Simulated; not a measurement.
# F6SrRb2Bi, PBE: a self-consistent calculation at fixed positions

Program: an electronic-structure code (development build), plane waves with its own PAW datasets. The cell is a known structure type with other elements put in, at an estimated volume. It was generated, and needn't be a real material.

## Input

Lengths are in Å, energies in eV and positions fractional. Keys for the starting density, mixing and convergence are left out.

```yaml
crystal:
  lattice:
    - [0.0, 4.618332, 4.618332]
    - [4.618332, 0.0, 4.618332]
    - [4.618332, 4.618332, 0.0]
  atoms:
    - { symbol: F, position: [0.765, 0.235, 0.235] }
    - { symbol: F, position: [0.235, 0.765, 0.235] }
    - { symbol: F, position: [0.235, 0.765, 0.765] }
    - { symbol: F, position: [0.765, 0.235, 0.765] }
    - { symbol: F, position: [0.235, 0.235, 0.765] }
    - { symbol: F, position: [0.765, 0.765, 0.235] }
    - { symbol: Sr, position: [0.5, 0.5, 0.5] }
    - { symbol: Rb, position: [0.25, 0.25, 0.25] }
    - { symbol: Rb, position: [0.75, 0.75, 0.75] }
    - { symbol: Bi, position: [0.0, 0.0, 0.0] }
kpoints:
  mp_grid: { grid: [4, 4, 4], shift: [0.0, 0.0, 0.0] }
magnetization:
  spin_polarized: false
scf:
  occupations: { method: fermi_dirac }
  lower_state_search: "off"
hamiltonian:
  pseudopotentials: { kind: paw }
  xc: pbe
basis:
  ecutwfc: 420
```

## Result

- Free energy: -27334.2888 eV per cell, -2733.4289 eV per atom (its zero depends on the PAW datasets)
- Energy extrapolated to zero smearing: -27334.2475 eV per cell
- Valence electrons: 85
- k-points at the start of the run: 8
- Spin: not polarised

Electrons near each atom are the smooth valence density's integral over a sphere (radii in Å: F 0.96, Sr 1.40, Rb 1.40, Bi 1.40). The spheres may overlap, only waves up to 11 Å⁻¹ are summed, and the values aren't ionic charges.

| Atom | Electrons |
|---|---|
| F 1 | 6.72 |
| F 2 | 6.72 |
| F 3 | 6.72 |
| F 4 | 6.72 |
| F 5 | 6.72 |
| F 6 | 6.72 |
| Sr 7 | 8.08 |
| Rb 8 | 7.45 |
| Rb 9 | 7.45 |
| Bi 10 | 12.93 |

Long-wave Fourier components of the smooth valence density, as its integral over the cell times exp(-iG·r), in electrons:

| h k l | d, Å | Re | Im |
|---|---|---|---|
| 0 0 1 | 5.333 | 8.03 | 0.00 |
| 0 1 0 | 5.333 | 8.03 | 0.00 |
| 1 0 0 | 5.333 | 8.03 | 0.00 |
| 1 1 1 | 5.333 | 8.03 | 0.00 |
| 0 1 1 | 4.618 | 18.4 | 0.00 |
| 1 0 1 | 4.618 | 18.4 | 0.00 |
| 1 1 0 | 4.618 | 18.4 | 0.00 |
| 1 2 1 | 3.266 | 11.7 | 0.00 |
| 2 1 1 | 3.266 | 11.7 | 0.00 |
| 0 1 -1 | 3.266 | 11.7 | 0.00 |
| 1 0 -1 | 3.266 | 11.7 | 0.00 |
| 1 1 2 | 3.266 | 11.7 | 0.00 |
| 1 -1 0 | 3.266 | 11.7 | 0.00 |
| 0 1 2 | 2.785 | 2.05 | 0.00 |

This state isn't known to be the ground state.
